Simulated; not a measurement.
# Br5Cl2, PBE: a self-consistent calculation at fixed positions

Program: an electronic-structure code (development build), plane waves with its own PAW datasets. The system is an isolated atom, molecule or cluster in a periodic box.

## Input

Lengths are in Å, energies in eV and positions fractional. Keys for the starting density, mixing and convergence are left out.

```yaml
crystal:
  lattice:
    - [15.042572, 0.0, 0.0]
    - [0.0, 15.427981, 0.0]
    - [0.0, 0.0, 14.118732]
  atoms:
    - { symbol: Br, position: [0.495615363, 0.504868868, 0.503836654] }
    - { symbol: Br, position: [0.625889783, 0.459315402, 0.598611722] }
    - { symbol: Br, position: [0.512580195, 0.364764487, 0.422873735] }
    - { symbol: Br, position: [0.374110217, 0.528539783, 0.408799095] }
    - { symbol: Br, position: [0.488151777, 0.635235513, 0.581651434] }
    - { symbol: Cl, position: [0.582834622, 0.562417453, 0.39858961] }
    - { symbol: Cl, position: [0.407902664, 0.438991341, 0.60141039] }
kpoints:
  mp_grid: { grid: [1, 1, 1], shift: [0.0, 0.0, 0.0] }
magnetization:
  spin_polarized: false
scf:
  occupations: { method: fermi_dirac }
  lower_state_search: "off"
hamiltonian:
  pseudopotentials: { kind: paw }
  xc: pbe
total_charge: 1
basis:
  ecutwfc: 420
```

## Result

- Free energy: -16063.1665 eV per cell, -2294.7381 eV per atom (its zero depends on the PAW datasets)
- Energy extrapolated to zero smearing: -16062.9668 eV per cell
- Valence electrons: 48
- k-points at the start of the run: 1
- Spin: not polarised

Electrons near each atom are the smooth valence density's integral over a sphere (radii in Å: Br 1.40, Cl 1.28). The spheres may overlap, only waves up to 11 Å⁻¹ are summed, and the values aren't ionic charges.

| Atom | Electrons |
|---|---|
| Br 1 | 6.72 |
| Br 2 | 5.86 |
| Br 3 | 5.86 |
| Br 4 | 5.98 |
| Br 5 | 5.98 |
| Cl 6 | 6.18 |
| Cl 7 | 6.18 |

Long-wave Fourier components of the smooth valence density, as its integral over the cell times exp(-iG·r), in electrons:

| h k l | d, Å | Re | Im |
|---|---|---|---|
| 0 1 0 | 15.428 | -40.7 | -0.25 |
| 1 0 0 | 15.043 | -40.5 | -0.46 |
| 0 0 1 | 14.119 | -39.7 | 0.58 |
| 1 1 0 | 10.770 | 34.0 | 0.55 |
| 1 -1 0 | 10.770 | 33.8 | 0.47 |
| 0 1 1 | 10.416 | 33.6 | -0.27 |
| 0 1 -1 | 10.416 | 33.7 | 0.66 |
| 1 0 1 | 10.295 | 33.2 | 0.14 |
| 1 0 -1 | 10.295 | 34.2 | 0.86 |
| 1 1 1 | 8.563 | -26.7 | -0.13 |
| 1 1 -1 | 8.563 | -29.9 | -1.02 |
| 1 -1 1 | 8.563 | -28.1 | -0.39 |
| 1 -1 -1 | 8.563 | -28.0 | -0.62 |
| 0 2 0 | 7.714 | 24.1 | 0.40 |

This state isn't known to be the ground state.
